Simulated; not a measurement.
# LaP, HSE06 with spin-orbit coupling: a self-consistent calculation at fixed positions

Program: an electronic-structure code (development build), plane waves with its own PAW datasets. The cell is a known structure type with other elements put in, then strained and with its atoms displaced. It was generated, and needn't be a real material.

## Input

Lengths are in Å, energies in eV and positions fractional. Keys for the starting density, mixing and convergence are left out.

```yaml
crystal:
  lattice:
    - [0.047325, 2.626433, 2.770379]
    - [2.734968, -0.009233, 2.826938]
    - [2.753896, 2.701919, -0.028161]
  atoms:
    - { symbol: La, position: [0.975599, 0.056185, 0.976555] }
    - { symbol: P, position: [0.531995, 0.490111, 0.479685] }
kpoints:
  mp_grid: { grid: [4, 3, 3], shift: [0, 0, 0] }
magnetization:
  noncollinear: true
  spin_orbit: true
scf:
  occupations: { method: fermi_dirac }
hamiltonian:
  pseudopotentials: { kind: paw_fr }
  xc: hse06
basis:
  ecutwfc: 420
```

## Result

The hybrid ran on the mesh above. Its free energy and density were then corrected to a 6×6×6 mesh, by adding the change that a PBE run showed between the two meshes.

- Free energy: -7010.8852 eV per cell, -3505.4426 eV per atom (its zero depends on the PAW datasets)
- Valence electrons: 16
- k-points at the start of the run: 19
- Spin: spinor wavefunctions, with every site's spin moment under 0.01 μB

Electrons near each atom are the smooth valence density's integral over a sphere (radii in Å: La 1.40, P 1.39). The spheres may overlap, only waves up to 11 Å⁻¹ are summed, and the values aren't ionic charges.

| Atom | Electrons |
|---|---|
| La 1 | 8.54 |
| P 2 | 5.02 |

Long-wave Fourier components of the smooth valence density, as its integral over the cell times exp(-iG·r), in electrons:

| h k l | d, Å | Re | Im |
|---|---|---|---|
| 0 0 1 | 3.203 | 2.31 | 0.39 |
| 0 1 0 | 3.171 | 2.02 | -1.70 |
| 1 1 1 | 3.159 | 2.30 | -0.21 |
| 1 0 0 | 3.085 | 2.23 | 1.07 |
| 1 1 0 | 2.812 | 5.17 | -0.93 |
| 0 1 1 | 2.720 | 4.72 | -0.34 |
| 1 0 1 | 2.667 | 4.44 | 0.78 |
| 0 1 -1 | 1.966 | 1.39 | -0.63 |
| 1 2 1 | 1.966 | 1.44 | -0.49 |
| 1 0 -1 | 1.944 | 1.44 | -0.07 |
| 1 1 2 | 1.929 | 1.35 | 0.12 |
| 2 1 1 | 1.906 | 1.28 | 0.07 |
| 1 -1 0 | 1.881 | 1.06 | 0.48 |
| 1 2 0 | 1.698 | 0.58 | -0.31 |

This state isn't known to be the ground state.
